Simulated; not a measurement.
# CaGaPSn, a composed functional: a self-consistent calculation at fixed positions

Program: an electronic-structure code (development build), plane waves with its own PAW datasets. The cell is a known structure type with other elements put in, at an estimated volume. It was generated, and needn't be a real material.

## Input

Lengths are in Å, energies in eV and positions fractional. Keys for the starting density, mixing and convergence are left out.

```yaml
crystal:
  lattice:
    - [4.595834, 0.0, 0.0]
    - [-2.297917, 3.98011, 0.0]
    - [0.0, 0.0, 5.340805]
  atoms:
    - { symbol: Ca, position: [0.0, 0.0, 0.0] }
    - { symbol: Ga, position: [0.6667, 0.3333, 0.5509] }
    - { symbol: P, position: [0.6667, 0.3333, 0.8737] }
    - { symbol: Sn, position: [0.3333, 0.6667, 0.4424] }
kpoints:
  mp_grid: { grid: [3, 3, 2], shift: [0, 0, 0] }
magnetization:
  spin_polarized: false
scf:
  occupations: { method: fermi_dirac, width: 0.1063 }
hamiltonian:
  pseudopotentials: { kind: paw }
  xc:
    exchange: pbe
    correlation: pbe
    exx: { coeff: 0.423, omega: 0.288 }
basis:
  ecutwfc: 420
```

## Result

The hybrid ran on the mesh above. Its free energy and density were then corrected to a 5×5×4 mesh, by adding the change that a PBE run showed between the two meshes.

- Free energy: -12386.4239 eV per cell, -3096.6060 eV per atom (its zero depends on the PAW datasets)
- Valence electrons: 42
- k-points at the start of the run: 8
- Spin: not polarised

Electrons near each atom are the smooth valence density's integral over a sphere (radii in Å: Ca 1.40, Ga 1.40, P 1.39, Sn 1.40). The spheres may overlap, only waves up to 11 Å⁻¹ are summed, and the values aren't ionic charges.

| Atom | Electrons |
|---|---|
| Ca 1 | 8.45 |
| Ga 2 | 12.90 |
| P 3 | 5.69 |
| Sn 4 | 12.25 |

Long-wave Fourier components of the smooth valence density, as its integral over the cell times exp(-iG·r), in electrons:

| h k l | d, Å | Re | Im |
|---|---|---|---|
| 0 0 1 | 5.341 | -10.9 | 2.11 |
| 1 0 0 | 3.980 | -4.88 | 2.94 |
| 0 1 0 | 3.980 | -4.88 | -2.94 |
| 1 -1 0 | 3.980 | -4.90 | -2.94 |
| 0 1 1 | 3.191 | 20.1 | -1.27 |
| 0 1 -1 | 3.191 | 7.02 | 0.18 |
| 1 0 1 | 3.191 | 7.02 | -0.18 |
| 1 0 -1 | 3.191 | 20.1 | 1.27 |
| 1 -1 1 | 3.191 | 20.1 | -1.27 |
| 1 -1 -1 | 3.191 | 7.03 | 0.18 |
| 0 0 2 | 2.670 | 17.4 | 1.32 |
| 1 1 0 | 2.298 | 18.8 | 0.00 |
| 2 -1 0 | 2.298 | 18.8 | 0.00 |
| 1 -2 0 | 2.298 | 18.8 | 0.00 |

This state isn't known to be the ground state.
